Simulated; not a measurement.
# Gd3Pd3Ti3, r2SCAN: a self-consistent calculation at fixed positions

Program: an electronic-structure code (development build), plane waves with its own PAW datasets. The cell is a known structure type with other elements put in, at an estimated volume. It was generated, and needn't be a real material.

## Input

Lengths are in Å, energies in eV and positions fractional. Keys for the starting density, mixing and convergence are left out.

```yaml
crystal:
  lattice:
    - [3.60718068, 6.24781587, 0.0]
    - [-3.60718068, 6.24781587, 0.0]
    - [0.0, 0.0, 3.72783204]
  atoms:
    - { symbol: Gd, position: [0.59347, 0.40653, 0.0], spin: 7.0 }
    - { symbol: Gd, position: [0.40653, 0.0, 0.0], spin: 7.0 }
    - { symbol: Gd, position: [0.0, 0.59347, 0.0], spin: 7.0 }
    - { symbol: Pd, position: [0.0, 0.0, 0.0], spin: 1.0 }
    - { symbol: Pd, position: [0.6667, 0.6666, 0.5], spin: 1.0 }
    - { symbol: Pd, position: [0.3333, 0.3334, 0.5], spin: 1.0 }
    - { symbol: Ti, position: [0.25365, 0.74635, 0.5], spin: 1.0 }
    - { symbol: Ti, position: [0.74635, 0.0, 0.5], spin: 1.0 }
    - { symbol: Ti, position: [0.0, 0.25365, 0.5], spin: 1.0 }
kpoints:
  mp_grid: { grid: [3, 3, 5], shift: [0.0, 0.0, 0.0] }
magnetization:
  spin_polarized: true
scf:
  occupations: { method: gaussian, width: 0.0117 }
hamiltonian:
  pseudopotentials: { kind: paw }
  xc: r2scan
basis:
  ecutwfc: 500
```

## Result

- Free energy: -56511.2978 eV per cell, -6279.0331 eV per atom (its zero depends on the PAW datasets)
- Energy extrapolated to zero smearing: -56511.2978 eV per cell
- Valence electrons: 144
- k-points at the start of the run: 12
- Spin: collinear
- Total spin moment of the cell: about 28.5 μB

Electrons near each atom are the smooth valence density's integral over a sphere (radii in Å: Gd 1.40, Pd 1.40, Ti 1.40). The spheres may overlap, only waves up to 11 Å⁻¹ are summed, and the values aren't ionic charges. The spin moments are the program's own, from other spheres that don't overlap.

| Atom | Electrons | Spin moment, μB |
|---|---|---|
| Gd 1 | 15.92 | 7.27 |
| Gd 2 | 15.92 | 7.27 |
| Gd 3 | 15.92 | 7.27 |
| Pd 4 | 17.71 | 0.10 |
| Pd 5 | 17.62 | 0.06 |
| Pd 6 | 17.62 | 0.06 |
| Ti 7 | 10.94 | 1.12 |
| Ti 8 | 10.94 | 1.12 |
| Ti 9 | 10.94 | 1.12 |

Long-wave Fourier components of the smooth valence density, as its integral over the cell times exp(-iG·r), in electrons:

| h k l | d, Å | Re | Im |
|---|---|---|---|
| 0 1 0 | 6.248 | -0.29 | 0.00 |
| 1 1 0 | 6.248 | -0.27 | 0.00 |
| 1 0 0 | 6.248 | -0.27 | 0.00 |
| 0 0 1 | 3.728 | -2.13 | 0.00 |
| 1 2 0 | 3.607 | 15.7 | -7.40 |
| 1 -1 0 | 3.607 | 15.7 | -7.40 |
| 2 1 0 | 3.607 | 15.7 | 7.40 |
| 0 1 1 | 3.201 | 9.95 | 0.00 |
| 0 1 -1 | 3.201 | 9.95 | 0.00 |
| 1 0 1 | 3.201 | 9.93 | 0.00 |
| 1 0 -1 | 3.201 | 9.93 | 0.00 |
| 1 1 1 | 3.201 | 9.93 | 0.00 |
| 1 1 -1 | 3.201 | 9.93 | 0.00 |
| 0 2 0 | 3.124 | 11.6 | 0.00 |

This state isn't known to be the ground state.
